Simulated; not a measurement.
# SO4Zn2, r2SCAN: a self-consistent calculation at fixed positions

Program: an electronic-structure code (development build), plane waves with its own PAW datasets. The cell is a crystal's, with a point defect. It was generated, and needn't be a real material.

## Input

Lengths are in Å, energies in eV and positions fractional. Keys for the starting density, mixing and convergence are left out.

```yaml
crystal:
  lattice:
    - [-0.026834, 3.78003, 3.694732]
    - [3.819307, -0.033467, 3.701365]
    - [3.776263, 3.743619, 0.009577]
  atoms:
    - { symbol: S, position: [0.995575, 0.965637, 0.036485] }
    - { symbol: O, position: [0.877763, 0.876824, 0.862403] }
    - { symbol: O, position: [0.920536, 0.881634, 0.356772] }
    - { symbol: O, position: [0.389865, 0.870354, 0.86987] }
    - { symbol: O, position: [0.91269, 0.338087, 0.876584] }
    - { symbol: Zn, position: [0.732749, 0.764065, 0.749561] }
    - { symbol: Zn, position: [0.475285, 0.414432, 0.505641] }
kpoints:
  mp_grid: { grid: [4, 4, 4], shift: [0.0, 0.0, 0.5] }
magnetization:
  spin_polarized: false
scf:
  occupations: { method: cold, width: 0.0844 }
  lower_state_search: "off"
hamiltonian:
  pseudopotentials: { kind: paw }
  xc: r2scan
basis:
  ecutwfc: 500
```

## Result

- Free energy: -9821.6634 eV per cell, -1403.0948 eV per atom (its zero depends on the PAW datasets)
- Energy extrapolated to zero smearing: -9821.6634 eV per cell
- Valence electrons: 54
- k-points at the start of the run: 32
- Spin: not polarised

Electrons near each atom are the smooth valence density's integral over a sphere (radii in Å: S 1.32, O 0.95, Zn 1.40). The spheres may overlap, only waves up to 11 Å⁻¹ are summed, and the values aren't ionic charges.

| Atom | Electrons |
|---|---|
| S 1 | 8.16 |
| O 2 | 5.92 |
| O 3 | 6.14 |
| O 4 | 6.02 |
| O 5 | 5.81 |
| Zn 6 | 14.88 |
| Zn 7 | 10.95 |

Long-wave Fourier components of the smooth valence density, as its integral over the cell times exp(-iG·r), in electrons:

| h k l | d, Å | Re | Im |
|---|---|---|---|
| 0 1 0 | 4.373 | 4.18 | 11.9 |
| 1 0 0 | 4.363 | 1.41 | 13.8 |
| 1 1 1 | 4.323 | 2.02 | -24.1 |
| 0 0 1 | 4.308 | 1.04 | 16.7 |
| 0 1 1 | 3.811 | 3.01 | 5.53 |
| 1 0 1 | 3.778 | 2.99 | -0.54 |
| 1 1 0 | 3.693 | 2.41 | 6.03 |
| 1 -1 0 | 2.708 | 17.2 | -0.36 |
| 1 1 2 | 2.659 | 15.8 | 4.19 |
| 1 2 1 | 2.658 | 12.3 | 5.11 |
| 1 0 -1 | 2.646 | 17.3 | 3.58 |
| 2 1 1 | 2.642 | 14.2 | 4.24 |
| 0 1 -1 | 2.640 | 16.0 | 3.54 |
| 0 2 1 | 2.304 | -9.93 | -9.58 |

This state isn't known to be the ground state.
